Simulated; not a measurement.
# LaAs, PBE: a self-consistent calculation at fixed positions

Program: an electronic-structure code (development build), plane waves with its own PAW datasets. The cell is strained, with displaced atoms. It was generated, and needn't be a real material.

## Input

Lengths are in Å, energies in eV and positions fractional. Keys for the starting density, mixing and convergence are left out.

```yaml
crystal:
  lattice:
    - [-0.031105, 3.013032, 3.008743]
    - [2.994475, -0.038258, 3.015895]
    - [3.012242, 3.037952, -0.056025]
  atoms:
    - { symbol: La, position: [0.989853, 0.028202, 0.985746] }
    - { symbol: As, position: [0.513884, 0.521202, 0.498386] }
kpoints:
  mp_grid: { grid: [5, 5, 5], shift: [0.5, 0.5, 0.5] }
magnetization:
  spin_polarized: false
scf:
  occupations: { method: fermi_dirac, width: 0.1191 }
  lower_state_search: "off"
hamiltonian:
  pseudopotentials: { kind: paw }
  xc: pbe
basis:
  ecutwfc: 420
```

## Result

- Free energy: -11109.2916 eV per cell, -5554.6458 eV per atom (its zero depends on the PAW datasets)
- Energy extrapolated to zero smearing: -11109.2871 eV per cell
- Valence electrons: 26
- k-points at the start of the run: 63
- Spin: not polarised

Electrons near each atom are the smooth valence density's integral over a sphere (radii in Å: La 1.40, As 1.40). The spheres may overlap, only waves up to 11 Å⁻¹ are summed, and the values aren't ionic charges.

| Atom | Electrons |
|---|---|
| La 1 | 8.22 |
| As 2 | 14.22 |

Long-wave Fourier components of the smooth valence density, as its integral over the cell times exp(-iG·r), in electrons:

| h k l | d, Å | Re | Im |
|---|---|---|---|
| 0 0 1 | 3.542 | -6.11 | 0.35 |
| 0 1 0 | 3.514 | -6.07 | 0.59 |
| 1 0 0 | 3.504 | -6.06 | 1.30 |
| 1 1 1 | 3.456 | -5.85 | 2.21 |
| 1 0 1 | 3.044 | 14.2 | -0.19 |
| 1 1 0 | 3.039 | 14.0 | -2.71 |
| 0 1 1 | 3.019 | 14.1 | -1.60 |
| 0 1 -1 | 2.174 | 9.47 | -1.61 |
| 1 0 -1 | 2.159 | 9.49 | -0.79 |
| 1 -1 0 | 2.148 | 9.39 | 0.79 |
| 1 1 2 | 2.139 | 9.25 | -1.38 |
| 2 1 1 | 2.129 | 9.02 | -2.14 |
| 1 2 1 | 2.125 | 8.84 | -2.89 |
| 1 1 -1 | 1.850 | -5.30 | 1.28 |

This state isn't known to be the ground state.
